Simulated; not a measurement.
# O2S2La2Cu2, r2SCAN: a self-consistent calculation at fixed positions

Program: an electronic-structure code (development build), plane waves with its own PAW datasets. The cell is strained, with displaced atoms. It was generated, and needn't be a real material.

## Input

Lengths are in Å, energies in eV and positions fractional. Keys for the starting density, mixing and convergence are left out.

```yaml
crystal:
  lattice:
    - [3.939759, -0.006895, 0.036156]
    - [-0.006895, 4.074771, 0.002622]
    - [0.077062, 0.005589, 8.419223]
  atoms:
    - { symbol: O, position: [0.239689, 0.699763, 0.985237] }
    - { symbol: O, position: [0.818843, 0.311772, 0.998622] }
    - { symbol: S, position: [0.229707, 0.233061, 0.656503] }
    - { symbol: S, position: [0.778254, 0.741028, 0.338501] }
    - { symbol: La, position: [0.239398, 0.268879, 0.179669] }
    - { symbol: La, position: [0.743273, 0.77325, 0.83568] }
    - { symbol: Cu, position: [0.227931, 0.730597, 0.500634] }
    - { symbol: Cu, position: [0.751615, 0.225935, 0.488808] }
kpoints:
  mp_grid: { grid: [5, 5, 2], shift: [0.0, 0.5, 0.5] }
magnetization:
  spin_polarized: false
scf:
  occupations: { method: cold, width: 0.0187 }
  lower_state_search: "off"
hamiltonian:
  pseudopotentials: { kind: paw }
  xc: r2scan
basis:
  ecutwfc: 500
```

## Result

- Free energy: -28751.6710 eV per cell, -3593.9589 eV per atom (its zero depends on the PAW datasets)
- Energy extrapolated to zero smearing: -28751.6710 eV per cell
- Valence electrons: 84
- k-points at the start of the run: 25
- Spin: not polarised

Electrons near each atom are the smooth valence density's integral over a sphere (radii in Å: O 0.95, S 1.32, La 1.40, Cu 1.40). The spheres may overlap, only waves up to 11 Å⁻¹ are summed, and the values aren't ionic charges.

| Atom | Electrons |
|---|---|
| O 1 | 5.69 |
| O 2 | 5.69 |
| S 3 | 5.47 |
| S 4 | 5.53 |
| La 5 | 8.20 |
| La 6 | 8.23 |
| Cu 7 | 18.67 |
| Cu 8 | 18.65 |

Long-wave Fourier components of the smooth valence density, as the integral over the cell of the density times exp(-iG·r), in electrons:

| h k l | d, Å | Re | Im |
|---|---|---|---|
| 0 0 1 | 8.418 | -21.7 | -1.11 |
| 0 0 2 | 4.209 | 33.1 | 3.85 |
| 0 1 0 | 4.075 | -2.80 | 0.19 |
| 1 0 0 | 3.939 | 6.24 | -0.35 |
| 0 1 1 | 3.670 | -8.98 | 1.98 |
| 0 1 -1 | 3.666 | 1.12 | -0.86 |
| 1 0 1 | 3.593 | -2.32 | -0.60 |
| 1 0 -1 | 3.543 | 1.39 | 0.63 |
| 0 1 2 | 2.930 | -12.2 | 1.18 |
| 0 1 -2 | 2.926 | 6.79 | 0.19 |
| 1 0 2 | 2.903 | -8.19 | -0.03 |
| 1 0 -2 | 2.850 | 15.5 | 0.25 |
| 1 -1 0 | 2.837 | -25.0 | 4.18 |
| 1 1 0 | 2.827 | 23.0 | 4.38 |

This state isn't known to be the ground state.
